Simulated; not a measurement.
# F6OsHg, a composed functional: a self-consistent calculation at fixed positions

Program: an electronic-structure code (development build), plane waves with its own PAW datasets. The cell is a known structure type with other elements put in, then strained and with its atoms displaced. It was generated, and needn't be a real material.

## Input

Lengths are in Å, energies in eV and positions fractional. Keys for the starting density, mixing and convergence are left out.

```yaml
crystal:
  lattice:
    - [5.209976, 0.136512, 0.095063]
    - [-2.486765, 4.409754, -0.11868]
    - [0.009333, -3.061517, 4.89826]
  atoms:
    - { symbol: F, position: [0.223242, 0.864239, 0.801707] }
    - { symbol: F, position: [0.933726, 0.168184, 0.786525] }
    - { symbol: F, position: [0.619828, 0.528167, 0.774732] }
    - { symbol: F, position: [0.795357, 0.187615, 0.245701] }
    - { symbol: F, position: [0.052159, 0.820014, 0.207815] }
    - { symbol: F, position: [0.378611, 0.474549, 0.222427] }
    - { symbol: Os, position: [0.994061, 0.967985, 0.975567] }
    - { symbol: Hg, position: [0.514758, 0.021957, 0.517115] }
kpoints:
  mp_grid: { grid: [3, 3, 2], shift: [0, 0, 0] }
magnetization:
  spin_polarized: false
scf:
  occupations: { method: gaussian, width: 0.2568 }
hamiltonian:
  pseudopotentials: { kind: paw }
  xc: { exchange: pbesol, correlation: pbesol, exx: { coeff: 0.142 } }
basis:
  ecutwfc: 420
```

## Result

The hybrid ran on the mesh above. Its free energy and density were then corrected to a 4×5×4 mesh, by adding the change that a PBEsol run showed between the two meshes.

- Free energy: -29765.8224 eV per cell, -3720.7278 eV per atom (its zero depends on the PAW datasets)
- Valence electrons: 78
- k-points at the start of the run: 10
- Spin: not polarised

Electrons near each atom are the smooth valence density's integral over a sphere (radii in Å: F 0.96, Os 1.40, Hg 1.40). The spheres may overlap, only waves up to 11 Å⁻¹ are summed, and the values aren't ionic charges.

| Atom | Electrons |
|---|---|
| F 1 | 6.93 |
| F 2 | 6.74 |
| F 3 | 6.82 |
| F 4 | 6.70 |
| F 5 | 6.73 |
| F 6 | 6.70 |
| Os 7 | 16.08 |
| Hg 8 | 18.49 |

Long-wave Fourier components of the smooth valence density, as its integral over the cell times exp(-iG·r), in electrons:

| h k l | d, Å | Re | Im |
|---|---|---|---|
| 0 0 1 | 4.846 | 3.45 | 3.15 |
| 1 0 0 | 4.411 | 1.47 | 2.26 |
| 0 1 -1 | 4.314 | -1.64 | 0.67 |
| 1 -1 0 | 4.153 | -1.12 | -3.23 |
| 1 0 -1 | 3.862 | 28.2 | -1.87 |
| 1 -1 1 | 3.844 | 29.2 | -1.39 |
| 0 1 0 | 3.754 | 24.5 | -0.69 |
| 1 0 1 | 2.876 | 20.6 | -3.16 |
| 0 1 -2 | 2.867 | 20.0 | -0.52 |
| 1 -1 -1 | 2.737 | 16.9 | -3.06 |
| 1 1 -1 | 2.648 | 5.75 | -0.77 |
| 2 -1 0 | 2.601 | 5.36 | -2.07 |
| 1 -2 1 | 2.529 | 1.44 | -1.29 |
| 1 -1 2 | 2.481 | -5.82 | 0.73 |

This state isn't known to be the ground state.
